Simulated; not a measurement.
# Sn3Pr, r2SCAN: a self-consistent calculation at fixed positions

Program: an electronic-structure code (development build), plane waves with its own PAW datasets. The cell is a crystal's, with a point defect. It was generated, and needn't be a real material.

## Input

Lengths are in Å, energies in eV and positions fractional. Keys for the starting density, mixing and convergence are left out.

```yaml
crystal:
  lattice:
    - [4.758212, -0.000837, -0.001012]
    - [-0.000837, 4.76012, -0.000388]
    - [-0.001012, -0.000388, 4.757173]
  atoms:
    - { symbol: Sn, position: [0.058766, 0.94932, 0.992124] }
    - { symbol: Sn, position: [0.932126, 0.555288, 0.536546] }
    - { symbol: Pr, position: [0.449156, 0.9892, 0.56921] }
    - { symbol: Sn, position: [0.389638, 0.447156, 0.928022] }
kpoints:
  mp_grid: { grid: [4, 4, 4], shift: [0.5, 0.5, 0.5] }
magnetization:
  spin_polarized: false
scf:
  occupations: { method: fermi_dirac, width: 0.1194 }
  lower_state_search: standard
hamiltonian:
  pseudopotentials: { kind: paw }
  xc: r2scan
basis:
  ecutwfc: 500
```

## Result

- Free energy: -25063.4784 eV per cell, -6265.8696 eV per atom (its zero depends on the PAW datasets)
- Energy extrapolated to zero smearing: -25063.2937 eV per cell
- Valence electrons: 55
- k-points at the start of the run: 32
- Spin: not polarised

Electrons near each atom are the smooth valence density's integral over a sphere (radii in Å: Sn 1.40, Pr 1.40). The spheres may overlap, only waves up to 11 Å⁻¹ are summed, and the values aren't ionic charges.

| Atom | Electrons |
|---|---|
| Sn 1 | 12.42 |
| Sn 2 | 12.30 |
| Pr 3 | 10.60 |
| Sn 4 | 12.42 |

Long-wave Fourier components of the smooth valence density, as its integral over the cell times exp(-iG·r), in electrons:

| h k l | d, Å | Re | Im |
|---|---|---|---|
| 0 1 0 | 4.760 | -1.33 | 4.19 |
| 1 0 0 | 4.758 | 3.29 | -9.24 |
| 0 0 1 | 4.757 | 2.06 | 11.7 |
| 1 -1 0 | 3.366 | 2.71 | -10.4 |
| 0 1 -1 | 3.365 | 3.04 | -0.81 |
| 1 0 -1 | 3.365 | -3.08 | -6.68 |
| 1 1 0 | 3.365 | -1.24 | 3.99 |
| 0 1 1 | 3.365 | 3.58 | -5.60 |
| 1 0 1 | 3.364 | 2.48 | -13.6 |
| 1 -1 -1 | 2.748 | 20.7 | 3.67 |
| 1 1 -1 | 2.748 | 24.2 | 9.22 |
| 1 -1 1 | 2.747 | 22.5 | 3.97 |
| 1 1 1 | 2.747 | 20.5 | 6.06 |
| 0 2 0 | 2.380 | 18.8 | 4.22 |

This state isn't known to be the ground state.
